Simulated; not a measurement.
# Te6Si6, r2SCAN: a self-consistent calculation at fixed positions

Program: an electronic-structure code (development build), plane waves with its own PAW datasets. The cell is a known structure type with other elements put in, at an estimated volume. It was generated, and needn't be a real material.

## Input

Lengths are in Å, energies in eV and positions fractional. Keys for the starting density, mixing and convergence are left out.

```yaml
crystal:
  lattice:
    - [0.0, 4.029272, 0.0]
    - [8.600129, -2.014636, 0.0]
    - [-2.57742, 0.0, -10.008724]
  atoms:
    - { symbol: Te, position: [0.45971, 0.91942, 0.17264] }
    - { symbol: Te, position: [0.54029, 0.08058, 0.82736] }
    - { symbol: Te, position: [0.15659, 0.31318, 0.55126] }
    - { symbol: Te, position: [0.84341, 0.68682, 0.44874] }
    - { symbol: Si, position: [0.75885, 0.5177, 0.1994] }
    - { symbol: Si, position: [0.24115, 0.4823, 0.8006] }
    - { symbol: Si, position: [0.43676, 0.87352, 0.4173] }
    - { symbol: Si, position: [0.56324, 0.12648, 0.5827] }
    - { symbol: Te, position: [0.15828, 0.31656, 0.17774] }
    - { symbol: Te, position: [0.84172, 0.68344, 0.82226] }
    - { symbol: Si, position: [0.86261, 0.72522, 0.0809] }
    - { symbol: Si, position: [0.13739, 0.27478, 0.9191] }
kpoints:
  mp_grid: { grid: [5, 2, 2], shift: [0.0, 0.0, 0.5] }
magnetization:
  spin_polarized: false
scf:
  occupations: { method: fermi_dirac }
  lower_state_search: "off"
hamiltonian:
  pseudopotentials: { kind: paw }
  xc: r2scan
basis:
  ecutwfc: 500
```

## Result

- Free energy: -45798.3945 eV per cell, -3816.5329 eV per atom (its zero depends on the PAW datasets)
- Energy extrapolated to zero smearing: -45798.2494 eV per cell
- Valence electrons: 120
- k-points at the start of the run: 10
- Spin: not polarised

Electrons near each atom are the smooth valence density's integral over a sphere (radii in Å: Te 1.40, Si 1.40). The spheres may overlap, only waves up to 11 Å⁻¹ are summed, and the values aren't ionic charges.

| Atom | Electrons |
|---|---|
| Te 1 | 14.11 |
| Te 2 | 14.11 |
| Te 3 | 14.12 |
| Te 4 | 14.12 |
| Si 5 | 3.27 |
| Si 6 | 3.27 |
| Si 7 | 3.23 |
| Si 8 | 3.23 |
| Te 9 | 14.14 |
| Te 10 | 14.14 |
| Si 11 | 3.26 |
| Si 12 | 3.26 |

Long-wave Fourier components of the smooth valence density, as its integral over the cell times exp(-iG·r), in electrons:

| h k l | d, Å | Re | Im |
|---|---|---|---|
| 0 0 1 | 10.009 | 0.96 | 0.00 |
| 0 1 0 | 8.328 | -0.59 | 0.00 |
| 0 1 -1 | 7.369 | 7.33 | 0.00 |
| 0 1 1 | 5.737 | 12.7 | 0.00 |
| 0 0 2 | 5.004 | -8.61 | 0.00 |
| 0 1 -2 | 4.858 | 11.9 | 0.00 |
| 0 2 -1 | 4.238 | -16.2 | 0.00 |
| 0 2 0 | 4.164 | -19.7 | 0.00 |
| 1 0 0 | 3.916 | 2.19 | 0.00 |
| 1 -1 0 | 3.916 | 2.18 | 0.00 |
| 0 1 2 | 3.883 | -27.3 | 0.00 |
| 1 0 -1 | 3.722 | 0.26 | 0.00 |
| 1 -1 1 | 3.722 | 0.26 | 0.00 |
| 0 2 -2 | 3.684 | -47.2 | 0.00 |

This state isn't known to be the ground state.
